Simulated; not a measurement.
# LuCl4, LC-ωPBE: a self-consistent calculation at fixed positions

Program: an electronic-structure code (development build), plane waves with its own PAW datasets. The system is an isolated atom, molecule or cluster in a periodic box.

## Input

Lengths are in Å, energies in eV and positions fractional. Keys for the starting density, mixing and convergence are left out.

```yaml
crystal:
  lattice:
    - [13.106658, 0.0, 0.0]
    - [0.0, 13.106658, 0.0]
    - [0.0, 0.0, 13.106658]
  atoms:
    - { symbol: Lu, position: [0.5, 0.5, 0.5] }
    - { symbol: Cl, position: [0.631895543, 0.631895543, 0.631895543] }
    - { symbol: Cl, position: [0.631895543, 0.368104457, 0.368104457] }
    - { symbol: Cl, position: [0.368104457, 0.631895543, 0.368104457] }
    - { symbol: Cl, position: [0.368104457, 0.368104457, 0.631895543] }
kpoints:
  mp_grid: { grid: [1, 1, 1], shift: [0, 0, 0] }
magnetization:
  spin_polarized: true
scf:
  occupations: { method: gaussian, width: 0.0215 }
hamiltonian:
  pseudopotentials: { kind: paw }
  xc: lc_wpbe
basis:
  ecutwfc: 420
```

## Result

- Free energy: -19050.6891 eV per cell, -3810.1378 eV per atom (its zero depends on the PAW datasets)
- Energy extrapolated to zero smearing: -19050.6891 eV per cell
- Valence electrons: 53
- k-points at the start of the run: 1
- Spin: collinear
- Total spin moment of the cell: about 1.0 μB

Electrons near each atom are the smooth valence density's integral over a sphere (radii in Å: Lu 1.40, Cl 1.28). The spheres may overlap, only waves up to 11 Å⁻¹ are summed, and the values aren't ionic charges. The spin moments are the program's own, from other spheres that don't overlap.

| Atom | Electrons | Spin moment, μB |
|---|---|---|
| Lu 1 | 22.25 | 0.00 |
| Cl 2 | 6.12 | 0.01 |
| Cl 3 | 5.81 | 0.87 |
| Cl 4 | 6.13 | 0.00 |
| Cl 5 | 6.12 | 0.01 |

Long-wave Fourier components of the smooth valence density, as its integral over the cell times exp(-iG·r), in electrons:

| h k l | d, Å | Re | Im |
|---|---|---|---|
| 0 0 1 | 13.107 | -42.3 | 0.49 |
| 0 1 0 | 13.107 | -42.3 | 0.48 |
| 1 0 0 | 13.107 | -42.3 | -0.48 |
| 0 1 1 | 9.268 | 35.5 | -0.62 |
| 0 1 -1 | 9.268 | 34.8 | 0.00 |
| 1 0 1 | 9.268 | 34.8 | 0.00 |
| 1 0 -1 | 9.268 | 35.5 | 0.62 |
| 1 1 0 | 9.268 | 34.9 | 0.00 |
| 1 -1 0 | 9.268 | 35.5 | 0.65 |
| 1 1 1 | 7.567 | -30.1 | -10.1 |
| 1 1 -1 | 7.567 | -30.1 | 10.1 |
| 1 -1 1 | 7.567 | -30.1 | 10.0 |
| 1 -1 -1 | 7.567 | -31.1 | -10.9 |
| 0 0 2 | 6.553 | 19.9 | -0.59 |

This state isn't known to be the ground state.
